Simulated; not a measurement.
# B2Rh3Ce, PBE +U: a self-consistent calculation at fixed positions

Program: an electronic-structure code (development build), plane waves with its own PAW datasets. The cell matches entry 1510972 of the Crystallography Open Database, at 1.012 times its volume per atom.

## Input

Lengths are in Å, energies in eV and positions fractional. Keys for the starting density, mixing and convergence are left out.

```yaml
crystal:
  lattice:
    - [5.5203195, 0.0, 0.0]
    - [-2.76015975, 4.78073322, 0.0]
    - [0.0, 0.0, 3.09696048]
  atoms:
    - { symbol: B, position: [0.3333, 0.6667, 0.0] }
    - { symbol: B, position: [0.6666, 0.3333, 0.0] }
    - { symbol: Rh, position: [0.5, 0.0, 0.5], spin: 1.0 }
    - { symbol: Rh, position: [0.5, 0.5, 0.5], spin: 1.0 }
    - { symbol: Rh, position: [0.0, 0.5, 0.5], spin: 1.0 }
    - { symbol: Ce, position: [0.0, 0.0, 0.0], spin: 1.0 }
kpoints:
  mp_grid: { grid: [4, 4, 6], shift: [0.0, 0.0, 0.0] }
magnetization:
  spin_polarized: true
scf:
  occupations: { method: methfessel_paxton, width: 0.0988 }
hamiltonian:
  pseudopotentials: { kind: paw }
  xc: pbe
  hubbard:
    projectors: atomic
    sites:
      - { species: Ce, l: f, u_eff: 5.72 }
      - { species: Rh, l: d, u_eff: 0.62 }
basis:
  ecutwfc: 420
```

## Result

- Free energy: -26098.1271 eV per cell, -4349.6879 eV per atom (its zero depends on the PAW datasets)
- Energy extrapolated to zero smearing: -26098.1262 eV per cell
- Valence electrons: 69
- k-points at the start of the run: 52 (the crystal's symmetry wasn't imposed)
- Spin: collinear
- Total spin moment of the cell: about 1.2 μB

Electrons near each atom are the smooth valence density's integral over a sphere (radii in Å: B 1.15, Rh 1.40, Ce 1.40). The spheres may overlap, only waves up to 11 Å⁻¹ are summed, and the values aren't ionic charges. The spin moments are the program's own, from other spheres that don't overlap.

| Atom | Electrons | Spin moment, μB |
|---|---|---|
| B 1 | 2.95 | 0.00 |
| B 2 | 2.95 | 0.00 |
| Rh 3 | 16.60 | 0.00 |
| Rh 4 | 16.60 | 0.00 |
| Rh 5 | 16.60 | 0.00 |
| Ce 6 | 9.43 | 1.08 |

Long-wave Fourier components of the smooth valence density, as its integral over the cell times exp(-iG·r), in electrons:

| h k l | d, Å | Re | Im |
|---|---|---|---|
| 1 0 0 | 4.781 | -8.24 | 0.00 |
| 1 -1 0 | 4.781 | -8.24 | 0.00 |
| 0 1 0 | 4.781 | -8.24 | 0.00 |
| 0 0 1 | 3.097 | -25.3 | 0.00 |
| 2 -1 0 | 2.760 | -3.85 | 0.00 |
| 1 1 0 | 2.760 | -3.85 | 0.00 |
| 1 -2 0 | 2.760 | -3.85 | 0.00 |
| 1 0 1 | 2.599 | 11.7 | 0.00 |
| 1 0 -1 | 2.599 | 11.7 | 0.00 |
| 1 -1 1 | 2.599 | 11.7 | 0.00 |
| 1 -1 -1 | 2.599 | 11.7 | 0.00 |
| 0 1 1 | 2.599 | 11.7 | 0.00 |
| 0 1 -1 | 2.599 | 11.7 | 0.00 |
| 2 0 0 | 2.390 | 27.4 | 0.00 |

This state isn't known to be the ground state. An open f shell has many self-consistent states, and a run often ends in a higher one.
